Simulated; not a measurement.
# I2CH2, a composed functional: a self-consistent calculation at fixed positions

Program: an electronic-structure code (development build), plane waves with its own PAW datasets. The cell matches entry 2100678 of the Crystallography Open Database, at 1.008 times its volume per atom.

## Input

Lengths are in Å, energies in eV and positions fractional. Keys for the starting density, mixing and convergence are left out.

```yaml
crystal:
  lattice:
    - [0.0, 6.58708982, 2.40388414]
    - [3.71598711, 0.0, 2.40388414]
    - [3.71598711, 6.58708982, 0.0]
  atoms:
    - { symbol: I, position: [0.37741, 0.10695, 0.89305] }
    - { symbol: I, position: [0.10695, 0.37741, 0.62259] }
    - { symbol: C, position: [0.99674, 0.99674, 0.00326] }
    - { symbol: H, position: [0.76458, 0.98842, 0.23542] }
    - { symbol: H, position: [0.98842, 0.76458, 0.01158] }
kpoints:
  mp_grid: { grid: [5, 5, 5], shift: [0.0, 0.5, 0.5] }
magnetization:
  spin_polarized: false
scf:
  occupations: { method: fermi_dirac }
  lower_state_search: "off"
hamiltonian:
  pseudopotentials: { kind: paw }
  xc:
    exchange: { pbe: { weight: 1.0, kappa: 1.076, mu: 0.1588 } }
    correlation: pbesol
basis:
  ecutwfc: 420
```

## Result

- Free energy: -15217.9167 eV per cell, -3043.5833 eV per atom (its zero depends on the PAW datasets)
- Energy extrapolated to zero smearing: -15217.9167 eV per cell
- Valence electrons: 40
- k-points at the start of the run: 27
- Spin: not polarised

Electrons near each atom are the smooth valence density's integral over a sphere (radii in Å: I 1.40, C 1.06, H 0.66). The spheres may overlap, only waves up to 11 Å⁻¹ are summed, and the values aren't ionic charges.

| Atom | Electrons |
|---|---|
| I 1 | 15.12 |
| I 2 | 15.12 |
| C 3 | 4.33 |
| H 4 | 0.97 |
| H 5 | 0.97 |

Long-wave Fourier components of the smooth valence density, as its integral over the cell times exp(-iG·r), in electrons:

| h k l | d, Å | Re | Im |
|---|---|---|---|
| 1 0 1 | 6.587 | 1.43 | 0.00 |
| 0 0 1 | 3.860 | 4.41 | 15.1 |
| 0 1 0 | 3.860 | 4.41 | -15.1 |
| 1 0 0 | 3.860 | 4.41 | -15.1 |
| 1 1 1 | 3.860 | 4.41 | -15.1 |
| 0 1 1 | 3.716 | 26.5 | 0.00 |
| 2 0 2 | 3.293 | -17.4 | 0.00 |
| 1 1 2 | 3.236 | 0.12 | 0.00 |
| 1 -1 0 | 3.236 | 0.12 | 0.00 |
| 1 0 2 | 2.972 | 2.12 | -17.4 |
| 1 -1 1 | 2.972 | 2.12 | -17.4 |
| 2 0 1 | 2.972 | 2.12 | 17.4 |
| 2 1 2 | 2.972 | 2.12 | 17.4 |
| 2 1 3 | 2.465 | -14.1 | 0.00 |

This state isn't known to be the ground state.
